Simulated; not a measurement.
# Pd12B4, r2SCAN: a self-consistent calculation at fixed positions

Program: an electronic-structure code (development build), plane waves with its own PAW datasets. The cell is a known structure type with other elements put in, at an estimated volume. It was generated, and needn't be a real material.

## Input

Lengths are in Å, energies in eV and positions fractional. Keys for the starting density, mixing and convergence are left out.

```yaml
crystal:
  lattice:
    - [5.767332, 0.0, 0.0]
    - [0.0, 7.308262, 0.0]
    - [0.0, 0.0, 4.850527]
  atoms:
    - { symbol: Pd, position: [0.17986, 0.0615, 0.15443] }
    - { symbol: Pd, position: [0.32014, 0.9385, 0.65443] }
    - { symbol: Pd, position: [0.67986, 0.4385, 0.34557] }
    - { symbol: Pd, position: [0.82014, 0.5615, 0.84557] }
    - { symbol: Pd, position: [0.82014, 0.9385, 0.84557] }
    - { symbol: Pd, position: [0.67986, 0.0615, 0.34557] }
    - { symbol: Pd, position: [0.32014, 0.5615, 0.65443] }
    - { symbol: Pd, position: [0.17986, 0.4385, 0.15443] }
    - { symbol: Pd, position: [0.02798, 0.25, 0.63106] }
    - { symbol: Pd, position: [0.47202, 0.75, 0.13106] }
    - { symbol: Pd, position: [0.52798, 0.25, 0.86894] }
    - { symbol: Pd, position: [0.97202, 0.75, 0.36894] }
    - { symbol: B, position: [0.38224, 0.25, 0.438] }
    - { symbol: B, position: [0.11776, 0.75, 0.938] }
    - { symbol: B, position: [0.88224, 0.25, 0.062] }
    - { symbol: B, position: [0.61776, 0.75, 0.562] }
kpoints:
  mp_grid: { grid: [3, 3, 4], shift: [0.0, 0.5, 0.0] }
magnetization:
  spin_polarized: false
scf:
  occupations: { method: fermi_dirac }
  lower_state_search: "off"
hamiltonian:
  pseudopotentials: { kind: paw }
  xc: r2scan
basis:
  ecutwfc: 500
```

## Result

- Free energy: -84458.6896 eV per cell, -5278.6681 eV per atom (its zero depends on the PAW datasets)
- Energy extrapolated to zero smearing: -84458.5763 eV per cell
- Valence electrons: 228
- k-points at the start of the run: 12
- Spin: not polarised

Electrons near each atom are the smooth valence density's integral over a sphere (radii in Å: Pd 1.40, B 1.15). The spheres may overlap, only waves up to 11 Å⁻¹ are summed, and the values aren't ionic charges.

| Atom | Electrons |
|---|---|
| Pd 1 | 17.51 |
| Pd 2 | 17.51 |
| Pd 3 | 17.51 |
| Pd 4 | 17.51 |
| Pd 5 | 17.51 |
| Pd 6 | 17.51 |
| Pd 7 | 17.51 |
| Pd 8 | 17.51 |
| Pd 9 | 17.43 |
| Pd 10 | 17.43 |
| Pd 11 | 17.43 |
| Pd 12 | 17.43 |
| B 13 | 2.77 |
| B 14 | 2.77 |
| B 15 | 2.77 |
| B 16 | 2.77 |

Long-wave Fourier components of the smooth valence density, as its integral over the cell times exp(-iG·r), in electrons:

| h k l | d, Å | Re | Im |
|---|---|---|---|
| 0 1 1 | 4.041 | 3.42 | 0.00 |
| 0 1 -1 | 4.041 | -3.42 | 0.00 |
| 1 0 1 | 3.712 | -5.37 | 0.00 |
| 1 0 -1 | 3.712 | -5.37 | 0.00 |
| 0 2 0 | 3.654 | 16.1 | 0.00 |
| 1 1 1 | 3.310 | -9.64 | 0.00 |
| 1 1 -1 | 3.310 | -9.64 | 0.00 |
| 1 -1 1 | 3.310 | 9.64 | 0.00 |
| 1 -1 -1 | 3.310 | 9.64 | 0.00 |
| 2 0 0 | 2.884 | -14.5 | 0.00 |
| 2 1 0 | 2.682 | -35.1 | 0.00 |
| 2 -1 0 | 2.682 | 35.1 | 0.00 |
| 1 2 1 | 2.604 | 38.9 | 0.00 |
| 1 2 -1 | 2.604 | 38.9 | 0.00 |

This state isn't known to be the ground state.
